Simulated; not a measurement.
# VRh2Sn, r2SCAN: a self-consistent calculation at fixed positions

Program: an electronic-structure code (development build), plane waves with its own PAW datasets. The cell is strained, with displaced atoms. It was generated, and needn't be a real material.

## Input

Lengths are in Å, energies in eV and positions fractional. Keys for the starting density, mixing and convergence are left out.

```yaml
crystal:
  lattice:
    - [2.6e-05, 3.153205, 3.153163]
    - [3.155461, -0.00029, 3.153479]
    - [3.155787, 3.153847, -0.000616]
  atoms:
    - { symbol: V, position: [0.53195, 0.48188, 0.5547] }
    - { symbol: Rh, position: [0.234901, 0.291512, 0.340281] }
    - { symbol: Rh, position: [0.842114, 0.730139, 0.690028] }
    - { symbol: Sn, position: [0.00798, 0.054888, 0.975696] }
kpoints:
  mp_grid: { grid: [5, 5, 5], shift: [0.0, 0.0, 0.0] }
magnetization:
  spin_polarized: false
scf:
  occupations: { method: fermi_dirac, width: 0.1064 }
  lower_state_search: "off"
hamiltonian:
  pseudopotentials: { kind: paw }
  xc: r2scan
basis:
  ecutwfc: 500
```

## Result

- Free energy: -21786.1714 eV per cell, -5446.5429 eV per atom (its zero depends on the PAW datasets)
- Energy extrapolated to zero smearing: -21786.0933 eV per cell
- Valence electrons: 61
- k-points at the start of the run: 63
- Spin: not polarised

Electrons near each atom are the smooth valence density's integral over a sphere (radii in Å: V 1.40, Rh 1.40, Sn 1.40). The spheres may overlap, only waves up to 11 Å⁻¹ are summed, and the values aren't ionic charges.

| Atom | Electrons |
|---|---|
| V 1 | 12.18 |
| Rh 2 | 16.64 |
| Rh 3 | 16.60 |
| Sn 4 | 12.70 |

Long-wave Fourier components of the smooth valence density, as its integral over the cell times exp(-iG·r), in electrons:

| h k l | d, Å | Re | Im |
|---|---|---|---|
| 0 0 1 | 3.643 | -10.8 | 5.70 |
| 0 1 0 | 3.642 | -5.19 | -3.97 |
| 1 1 1 | 3.642 | 8.00 | -1.50 |
| 1 0 0 | 3.642 | 8.20 | -0.57 |
| 0 1 1 | 3.156 | -0.63 | -0.73 |
| 1 0 1 | 3.154 | -5.16 | 3.78 |
| 1 1 0 | 3.154 | -4.71 | 2.75 |
| 1 1 2 | 2.231 | 20.0 | -10.2 |
| 1 0 -1 | 2.231 | 22.8 | -1.84 |
| 1 2 1 | 2.231 | 23.1 | -11.5 |
| 1 -1 0 | 2.231 | 25.0 | -2.57 |
| 0 1 -1 | 2.230 | 25.9 | 0.43 |
| 2 1 1 | 2.230 | 23.2 | -14.8 |
| 0 1 2 | 1.903 | 11.2 | -0.17 |

This state isn't known to be the ground state.
